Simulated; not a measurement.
# CdSi, r2SCAN: a self-consistent calculation at fixed positions

Program: an electronic-structure code (development build), plane waves with its own PAW datasets. The cell is a known structure type with other elements put in, then strained and with its atoms displaced. It was generated, and needn't be a real material.

## Input

Lengths are in Å, energies in eV and positions fractional. Keys for the starting density, mixing and convergence are left out.

```yaml
crystal:
  lattice:
    - [0.070167, 2.960631, 2.772708]
    - [2.921114, 0.083633, 2.759242]
    - [2.852782, 2.878833, 0.151964]
  atoms:
    - { symbol: Cd, position: [0.971763, 0.004087, 0.061715] }
    - { symbol: Si, position: [0.556064, 0.488343, 0.485929] }
kpoints:
  mp_grid: { grid: [6, 6, 6], shift: [0.0, 0.5, 0.0] }
magnetization:
  spin_polarized: false
scf:
  occupations: { method: fermi_dirac, width: 0.0109 }
  lower_state_search: "off"
hamiltonian:
  pseudopotentials: { kind: paw }
  xc: r2scan
basis:
  ecutwfc: 500
```

## Result

- Free energy: -8905.8361 eV per cell, -4452.9181 eV per atom (its zero depends on the PAW datasets)
- Energy extrapolated to zero smearing: -8905.8359 eV per cell
- Valence electrons: 24
- k-points at the start of the run: 108
- Spin: not polarised

Electrons near each atom are the smooth valence density's integral over a sphere (radii in Å: Cd 1.40, Si 1.40). The spheres may overlap, only waves up to 11 Å⁻¹ are summed, and the values aren't ionic charges.

| Atom | Electrons |
|---|---|
| Cd 1 | 18.82 |
| Si 2 | 3.04 |

Long-wave Fourier components of the smooth valence density, as its integral over the cell times exp(-iG·r), in electrons:

| h k l | d, Å | Re | Im |
|---|---|---|---|
| 1 1 1 | 3.357 | 12.7 | -3.11 |
| 1 0 0 | 3.243 | 12.7 | 2.96 |
| 0 1 0 | 3.223 | 12.8 | -0.45 |
| 0 0 1 | 3.116 | 11.6 | -5.35 |
| 1 0 1 | 2.874 | 13.6 | -2.95 |
| 0 1 1 | 2.849 | 12.7 | -5.09 |
| 1 1 0 | 2.684 | 12.8 | 1.71 |
| 1 -1 0 | 2.025 | 9.22 | 1.87 |
| 2 1 1 | 2.022 | 9.33 | -0.55 |
| 1 1 2 | 2.022 | 7.63 | -5.47 |
| 1 2 1 | 2.004 | 8.89 | -2.38 |
| 1 0 -1 | 1.907 | 7.30 | 4.65 |
| 0 1 -1 | 1.906 | 8.07 | 3.07 |
| 2 1 2 | 1.758 | 7.09 | -3.40 |

This state isn't known to be the ground state.
